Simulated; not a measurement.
# CoO2H, PBEsol with spin-orbit coupling: a self-consistent calculation at fixed positions

Program: an electronic-structure code (development build), plane waves with its own PAW datasets. The cell is strained, with displaced atoms. It was generated, and needn't be a real material.

## Input

Lengths are in Å, energies in eV and positions fractional. Keys for the starting density, mixing and convergence are left out.

```yaml
crystal:
  lattice:
    - [2.942159, 0.035995, -0.010823]
    - [-1.439907, 2.48631, -0.067235]
    - [-1.47757, 0.685938, 4.423752]
  atoms:
    - { symbol: Co, position: [0.995394, 0.014369, 0.995942], spin: 3, spin_axis: [-0.31343, 0.14551, 0.9384] }
    - { symbol: O, position: [0.414248, 0.601352, 0.208934] }
    - { symbol: O, position: [0.609053, 0.396883, 0.782836] }
    - { symbol: H, position: [0.497089, 0.498545, 0.484817] }
kpoints:
  mp_grid: { grid: [7, 7, 4], shift: [0.5, 0.0, 0.0] }
magnetization:
  noncollinear: true
  spin_orbit: true
scf:
  occupations: { method: cold, width: 0.0158 }
hamiltonian:
  pseudopotentials: { kind: paw_fr }
  xc: pbesol
basis:
  ecutwfc: 420
```

## Result

- Free energy: -6229.7039 eV per cell, -1557.4260 eV per atom (its zero depends on the PAW datasets)
- Energy extrapolated to zero smearing: -6229.7039 eV per cell
- Valence electrons: 30
- k-points at the start of the run: 196
- Spin: spinor wavefunctions, with every site's spin moment under 0.01 μB

Electrons near each atom are the smooth valence density's integral over a sphere (radii in Å: Co 1.39, O 0.95, H 0.66). The spheres may overlap, only waves up to 11 Å⁻¹ are summed, and the values aren't ionic charges.

| Atom | Electrons |
|---|---|
| Co 1 | 17.77 |
| O 2 | 5.73 |
| O 3 | 5.69 |
| H 4 | 0.70 |

Long-wave Fourier components of the smooth valence density, as the integral over the cell of the density times exp(-iG·r), in electrons:

| h k l | d, Å | Re | Im |
|---|---|---|---|
| 0 0 1 | 4.437 | 16.2 | 0.37 |
| 1 0 0 | 2.500 | 4.59 | 0.78 |
| 0 1 0 | 2.484 | 4.66 | -1.05 |
| 1 -1 -1 | 2.455 | 4.28 | 1.76 |
| 1 0 -1 | 2.421 | 14.2 | -0.27 |
| 1 -1 0 | 2.366 | 13.5 | 1.11 |
| 0 1 1 | 2.297 | 13.8 | -0.56 |
| 0 0 2 | 2.218 | 4.60 | 0.27 |
| 0 1 -1 | 2.057 | 5.30 | -1.08 |
| 1 0 1 | 1.996 | 5.41 | 0.78 |
| 1 -1 -2 | 1.981 | 5.66 | 1.13 |
| 1 0 -2 | 1.880 | 14.1 | -0.81 |
| 1 -1 1 | 1.848 | 13.8 | 0.98 |
| 0 1 2 | 1.772 | 13.1 | -0.12 |

This state isn't known to be the ground state.
